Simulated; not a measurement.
# SrSn2Hg2, PBE: a self-consistent calculation at fixed positions

Program: an electronic-structure code (development build), plane waves with its own PAW datasets. The cell is a known structure type with other elements put in, then strained and with its atoms displaced. It was generated, and needn't be a real material.

## Input

Lengths are in Å, energies in eV and positions fractional. Keys for the starting density, mixing and convergence are left out.

```yaml
crystal:
  lattice:
    - [-0.062039, 4.959311, 0.021807]
    - [4.868508, -0.062039, 0.047771]
    - [2.34324, 2.421249, -5.9531]
  atoms:
    - { symbol: Sr, position: [0.00633, 0.059265, 0.923262] }
    - { symbol: Sn, position: [0.390564, 0.340861, 0.238745] }
    - { symbol: Sn, position: [0.502434, 0.561427, 0.780975] }
    - { symbol: Hg, position: [0.822702, 0.248296, 0.477607] }
    - { symbol: Hg, position: [0.211753, 0.762314, 0.51289] }
kpoints:
  mp_grid: { grid: [4, 4, 3], shift: [0.0, 0.5, 0.5] }
magnetization:
  spin_polarized: false
scf:
  occupations: { method: methfessel_paxton, width: 0.0106 }
  lower_state_search: "off"
hamiltonian:
  pseudopotentials: { kind: paw }
  xc: pbe
basis:
  ecutwfc: 420
```

## Result

- Free energy: -43220.1671 eV per cell, -8644.0334 eV per atom (its zero depends on the PAW datasets)
- Energy extrapolated to zero smearing: -43220.1672 eV per cell
- Valence electrons: 78
- k-points at the start of the run: 24
- Spin: not polarised

Electrons near each atom are the smooth valence density's integral over a sphere (radii in Å: Sr 1.40, Sn 1.40, Hg 1.40). The spheres may overlap, only waves up to 11 Å⁻¹ are summed, and the values aren't ionic charges.

| Atom | Electrons |
|---|---|
| Sr 1 | 8.01 |
| Sn 2 | 12.33 |
| Sn 3 | 12.34 |
| Hg 4 | 18.64 |
| Hg 5 | 18.69 |

Long-wave Fourier components of the smooth valence density, as its integral over the cell times exp(-iG·r), in electrons:

| h k l | d, Å | Re | Im |
|---|---|---|---|
| 0 0 1 | 5.987 | -24.9 | 2.43 |
| 1 0 0 | 4.596 | -1.55 | -8.16 |
| 1 0 1 | 4.566 | -11.2 | 0.73 |
| 0 1 0 | 4.540 | -8.18 | -7.49 |
| 0 1 1 | 4.477 | -13.6 | -3.08 |
| 1 -1 0 | 3.518 | -3.46 | 4.24 |
| 1 1 1 | 3.430 | -7.81 | 12.5 |
| 1 0 -1 | 3.123 | -3.83 | 0.55 |
| 0 1 -1 | 3.117 | 13.2 | -0.55 |
| 1 0 2 | 3.095 | 19.4 | 6.50 |
| 0 1 2 | 3.056 | 19.9 | 4.51 |
| 1 -1 1 | 3.043 | 24.1 | 2.43 |
| 1 -1 -1 | 3.023 | 33.9 | -2.34 |
| 1 1 0 | 3.003 | 34.3 | -0.29 |

This state isn't known to be the ground state.
